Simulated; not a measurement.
# BaAg2Hf2, PBE with spin-orbit coupling: a self-consistent calculation at fixed positions

Program: an electronic-structure code (development build), plane waves with its own PAW datasets. The cell is a known structure type with other elements put in, then strained and with its atoms displaced. It was generated, and needn't be a real material.

## Input

Lengths are in Å, energies in eV and positions fractional. Keys for the starting density, mixing and convergence are left out.

```yaml
crystal:
  lattice:
    - [-0.014581, 4.670589, -0.032563]
    - [4.673276, -0.014581, -0.028662]
    - [2.363164, 2.366422, -5.387693]
  atoms:
    - { symbol: Ba, position: [0.010312, 0.022985, 0.989976] }
    - { symbol: Ag, position: [0.727609, 0.249728, 0.519156] }
    - { symbol: Ag, position: [0.268697, 0.755947, 0.475286] }
    - { symbol: Hf, position: [0.338961, 0.378204, 0.251932] }
    - { symbol: Hf, position: [0.627687, 0.621263, 0.739754] }
kpoints:
  mp_grid: { grid: [4, 4, 4], shift: [0.0, 0.0, 0.0] }
magnetization:
  noncollinear: true
  spin_orbit: true
scf:
  occupations: { method: methfessel_paxton, width: 0.0515 }
hamiltonian:
  pseudopotentials: { kind: paw_fr }
  xc: pbe
basis:
  ecutwfc: 420
```

## Result

- Free energy: -52616.8012 eV per cell, -10523.3602 eV per atom (its zero depends on the PAW datasets)
- Energy extrapolated to zero smearing: -52616.8009 eV per cell
- Valence electrons: 100
- k-points at the start of the run: 36
- Spin: spinor wavefunctions, with every site's spin moment under 0.01 μB

Electrons near each atom are the smooth valence density's integral over a sphere (radii in Å: Ba 1.40, Ag 1.40, Hf 1.40). The spheres may overlap, only waves up to 11 Å⁻¹ are summed, and the values aren't ionic charges.

| Atom | Electrons |
|---|---|
| Ba 1 | 7.46 |
| Ag 2 | 18.38 |
| Ag 3 | 18.37 |
| Hf 4 | 24.11 |
| Hf 5 | 24.13 |

Long-wave Fourier components of the smooth valence density, as its integral over the cell times exp(-iG·r), in electrons:

| h k l | d, Å | Re | Im |
|---|---|---|---|
| 0 0 1 | 5.356 | -27.5 | -0.18 |
| 1 0 1 | 4.303 | -26.3 | -4.19 |
| 0 1 1 | 4.303 | -18.5 | -1.24 |
| 0 1 0 | 4.264 | -24.0 | -0.86 |
| 1 0 0 | 4.259 | -23.9 | -3.10 |
| 1 -1 0 | 3.314 | 13.6 | 3.31 |
| 1 1 1 | 3.293 | 13.5 | 4.01 |
| 1 0 2 | 2.856 | 28.9 | 3.88 |
| 0 1 2 | 2.855 | 22.7 | 1.23 |
| 1 1 2 | 2.829 | 27.6 | 0.57 |
| 0 1 -1 | 2.820 | 23.0 | -1.07 |
| 1 -1 1 | 2.820 | 30.3 | 1.99 |
| 1 0 -1 | 2.817 | 36.0 | 1.69 |
| 1 -1 -1 | 2.817 | 20.2 | -0.13 |

This state isn't known to be the ground state.
